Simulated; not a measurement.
# Mn4O8H4, PBE +U: a self-consistent calculation at fixed positions

Program: an electronic-structure code (development build), plane waves with its own PAW datasets. The cell is a known structure type with other elements put in, at an estimated volume. It was generated, and needn't be a real material.

## Input

Lengths are in Å, energies in eV and positions fractional. Keys for the starting density, mixing and convergence are left out.

```yaml
crystal:
  lattice:
    - [10.10029541, 0.0, 0.0]
    - [0.0, 3.06235803, 0.0]
    - [0.0, 0.0, 4.66882788]
  atoms:
    - { symbol: Mn, position: [0.85271, 0.25, 0.0499], spin: 4.5 }
    - { symbol: Mn, position: [0.64729, 0.75, 0.5499], spin: -4.5 }
    - { symbol: Mn, position: [0.35271, 0.25, 0.4501], spin: 4.5 }
    - { symbol: Mn, position: [0.14729, 0.75, 0.9501], spin: -4.5 }
    - { symbol: O, position: [0.2015, 0.25, 0.7028], spin: 0.0 }
    - { symbol: O, position: [0.2985, 0.75, 0.2028], spin: 0.0 }
    - { symbol: O, position: [0.7015, 0.25, 0.7972], spin: 0.0 }
    - { symbol: O, position: [0.7985, 0.75, 0.2972], spin: 0.0 }
    - { symbol: O, position: [0.0521, 0.25, 0.2027], spin: 0.0 }
    - { symbol: O, position: [0.4479, 0.75, 0.7027], spin: 0.0 }
    - { symbol: O, position: [0.5521, 0.25, 0.2973], spin: 0.0 }
    - { symbol: O, position: [0.9479, 0.75, 0.7973], spin: 0.0 }
    - { symbol: H, position: [0.0831, 0.25, 0.4117], spin: 0.0 }
    - { symbol: H, position: [0.4169, 0.75, 0.9117], spin: 0.0 }
    - { symbol: H, position: [0.5831, 0.25, 0.0883], spin: 0.0 }
    - { symbol: H, position: [0.9169, 0.75, 0.5883], spin: 0.0 }
kpoints:
  mp_grid: { grid: [2, 6, 4], shift: [0.5, 0.5, 0.5] }
magnetization:
  spin_polarized: true
scf:
  occupations: { method: fermi_dirac, width: 0.0112 }
hamiltonian:
  pseudopotentials: { kind: paw }
  xc: pbe
  hubbard:
    projectors: all-electron-ortho-atomic
    sites: [{ species: Mn, l: d, u_eff: 3.41 }]
basis:
  ecutwfc: 420
```

## Result

- Free energy: -20194.5158 eV per cell, -1262.1572 eV per atom (its zero depends on the PAW datasets)
- Energy extrapolated to zero smearing: -20194.5145 eV per cell
- Valence electrons: 112
- k-points at the start of the run: 24 (the crystal's symmetry wasn't imposed)
- Spin: collinear
- Total spin moment of the cell: about -16.0 μB

Electrons near each atom are the smooth valence density's integral over a sphere (radii in Å: Mn 1.40, O 0.95, H 0.66). The spheres may overlap, only waves up to 11 Å⁻¹ are summed, and the values aren't ionic charges. The spin moments are the program's own, from other spheres that don't overlap.

| Atom | Electrons | Spin moment, μB |
|---|---|---|
| Mn 1 | 14.65 | -3.52 |
| Mn 2 | 14.65 | -3.52 |
| Mn 3 | 14.65 | -3.52 |
| Mn 4 | 14.65 | -3.52 |
| O 5 | 5.70 | 0.12 |
| O 6 | 5.70 | 0.12 |
| O 7 | 5.70 | 0.12 |
| O 8 | 5.70 | 0.12 |
| O 9 | 5.81 | 0.02 |
| O 10 | 5.81 | 0.02 |
| O 11 | 5.81 | 0.02 |
| O 12 | 5.81 | 0.02 |
| H 13 | 0.92 | 0.00 |
| H 14 | 0.92 | 0.00 |
| H 15 | 0.92 | 0.00 |
| H 16 | 0.92 | 0.00 |

Long-wave Fourier components of the smooth valence density, as its integral over the cell times exp(-iG·r), in electrons:

| h k l | d, Å | Re | Im |
|---|---|---|---|
| 2 0 0 | 5.050 | -13.2 | 0.00 |
| 1 0 1 | 4.238 | 29.4 | 0.00 |
| 1 0 -1 | 4.238 | 29.4 | 0.00 |
| 2 0 1 | 3.428 | 11.2 | 0.00 |
| 2 0 -1 | 3.428 | -11.2 | 0.00 |
| 3 0 1 | 2.731 | -27.7 | 0.00 |
| 3 0 -1 | 2.731 | -27.7 | 0.00 |
| 2 1 0 | 2.619 | 15.4 | 0.00 |
| 2 -1 0 | 2.619 | -15.4 | 0.00 |
| 0 1 1 | 2.561 | -12.3 | 0.00 |
| 0 1 -1 | 2.561 | 12.3 | 0.00 |
| 4 0 0 | 2.525 | -22.4 | 0.00 |
| 1 1 1 | 2.482 | 31.0 | 0.00 |
| 1 1 -1 | 2.482 | 31.0 | 0.00 |

This state isn't known to be the ground state.
